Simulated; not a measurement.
# NbGa, PBE: a self-consistent calculation at fixed positions

Program: an electronic-structure code (development build), plane waves with its own PAW datasets. The cell is a known structure type with other elements put in, then strained and with its atoms displaced. It was generated, and needn't be a real material.

## Input

Lengths are in Å, energies in eV and positions fractional. Keys for the starting density, mixing and convergence are left out.

```yaml
crystal:
  lattice:
    - [-0.043751, 2.486585, 2.461899]
    - [2.352431, -0.071528, 2.489676]
    - [2.330106, 2.492038, -0.049203]
  atoms:
    - { symbol: Nb, position: [0.046824, 0.021619, 0.99075] }
    - { symbol: Ga, position: [0.514458, 0.428375, 0.602017] }
kpoints:
  mp_grid: { grid: [6, 6, 6], shift: [0.0, 0.0, 0.0] }
magnetization:
  spin_polarized: false
scf:
  occupations: { method: fermi_dirac }
  lower_state_search: "off"
hamiltonian:
  pseudopotentials: { kind: paw }
  xc: pbe
basis:
  ecutwfc: 420
```

## Result

- Free energy: -8333.3503 eV per cell, -4166.6751 eV per atom (its zero depends on the PAW datasets)
- Energy extrapolated to zero smearing: -8333.3357 eV per cell
- Valence electrons: 26
- k-points at the start of the run: 112
- Spin: not polarised

Electrons near each atom are the smooth valence density's integral over a sphere (radii in Å: Nb 1.40, Ga 1.40). The spheres may overlap, only waves up to 11 Å⁻¹ are summed, and the values aren't ionic charges.

| Atom | Electrons |
|---|---|
| Nb 1 | 11.82 |
| Ga 2 | 13.17 |

Long-wave Fourier components of the smooth valence density, as its integral over the cell times exp(-iG·r), in electrons:

| h k l | d, Å | Re | Im |
|---|---|---|---|
| 0 1 0 | 2.885 | -1.57 | -4.79 |
| 0 0 1 | 2.850 | -0.68 | 5.70 |
| 1 0 0 | 2.846 | -2.68 | -1.06 |
| 1 1 1 | 2.778 | -2.59 | 0.17 |
| 1 0 1 | 2.523 | 11.4 | -6.76 |
| 1 1 0 | 2.499 | 12.5 | 0.64 |
| 0 1 1 | 2.362 | 12.5 | -1.87 |
| 0 1 -1 | 1.804 | 5.86 | 5.05 |
| 2 1 1 | 1.749 | 7.90 | -3.95 |
| 1 -1 0 | 1.749 | 8.01 | -3.60 |
| 1 0 -1 | 1.725 | 7.67 | 2.26 |
| 1 2 1 | 1.709 | 8.20 | -0.26 |
| 1 1 2 | 1.702 | 6.10 | -5.59 |
| 1 -1 1 | 1.534 | -0.06 | 4.82 |

This state isn't known to be the ground state.
